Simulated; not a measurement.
# Sr2GaTaO5, a composed functional: a self-consistent calculation at fixed positions

Program: an electronic-structure code (development build), plane waves with its own PAW datasets. The cell is a crystal's, with a point defect. It was generated, and needn't be a real material.

## Input

Lengths are in Å, energies in eV and positions fractional. Keys for the starting density, mixing and convergence are left out.

```yaml
crystal:
  lattice:
    - [0.040188, 5.722645, -0.003794]
    - [5.76458, 0.040188, -0.001121]
    - [2.903178, 2.884103, -4.065438]
  atoms:
    - { symbol: Sr, position: [0.760368, 0.256587, 0.4943] }
    - { symbol: Sr, position: [0.255862, 0.756249, 0.477876] }
    - { symbol: Ga, position: [0.998549, 0.995515, 0.996949] }
    - { symbol: Ta, position: [0.497326, 0.497106, 0.997467] }
    - { symbol: O, position: [0.256505, 0.247215, 0.487874] }
    - { symbol: O, position: [0.760773, 0.771147, 0.47564] }
    - { symbol: O, position: [0.252161, 0.272059, 0.991469] }
    - { symbol: O, position: [0.759041, 0.741461, 0.002795] }
    - { symbol: O, position: [0.728854, 0.244498, 0.00623] }
kpoints:
  mp_grid: { grid: [4, 4, 5], shift: [0.0, 0.0, 0.0] }
magnetization:
  spin_polarized: false
scf:
  occupations: { method: gaussian, width: 0.0177 }
  lower_state_search: "off"
hamiltonian:
  pseudopotentials: { kind: paw }
  xc:
    exchange: { pbe: { weight: 1.0, kappa: 1.16, mu: 0.1194 } }
    correlation: lda
total_charge: 1
basis:
  ecutwfc: 420
```

## Result

- Free energy: -23554.8886 eV per cell, -2617.2098 eV per atom (its zero depends on the PAW datasets)
- Energy extrapolated to zero smearing: -23554.8882 eV per cell
- Valence electrons: 75
- k-points at the start of the run: 42
- Spin: not polarised

Electrons near each atom are the smooth valence density's integral over a sphere (radii in Å: Sr 1.40, Ga 1.40, Ta 1.40, O 0.95). The spheres may overlap, only waves up to 11 Å⁻¹ are summed, and the values aren't ionic charges.

| Atom | Electrons |
|---|---|
| Sr 1 | 7.96 |
| Sr 2 | 7.96 |
| Ga 3 | 12.28 |
| Ta 4 | 11.49 |
| O 5 | 5.68 |
| O 6 | 5.66 |
| O 7 | 5.69 |
| O 8 | 5.66 |
| O 9 | 5.70 |

Long-wave Fourier components of the smooth valence density, as its integral over the cell times exp(-iG·r), in electrons:

| h k l | d, Å | Re | Im |
|---|---|---|---|
| 0 1 1 | 4.702 | 1.12 | -5.23 |
| 0 1 0 | 4.701 | 1.44 | -5.28 |
| 1 0 1 | 4.681 | 0.98 | 5.40 |
| 1 0 0 | 4.676 | 1.35 | 5.35 |
| 1 1 1 | 4.090 | 11.4 | 2.39 |
| 0 0 1 | 4.063 | 11.6 | -1.99 |
| 1 -1 0 | 4.033 | 21.9 | -0.55 |
| 1 1 2 | 2.884 | 10.5 | 1.54 |
| 0 2 1 | 2.882 | 19.3 | 1.60 |
| 1 1 0 | 2.881 | 10.6 | 2.16 |
| 1 -1 1 | 2.863 | 19.1 | -0.41 |
| 1 -1 -1 | 2.861 | 19.2 | -1.09 |
| 2 0 1 | 2.861 | 19.3 | -0.05 |
| 1 2 2 | 2.467 | 2.83 | -3.54 |

This state isn't known to be the ground state.
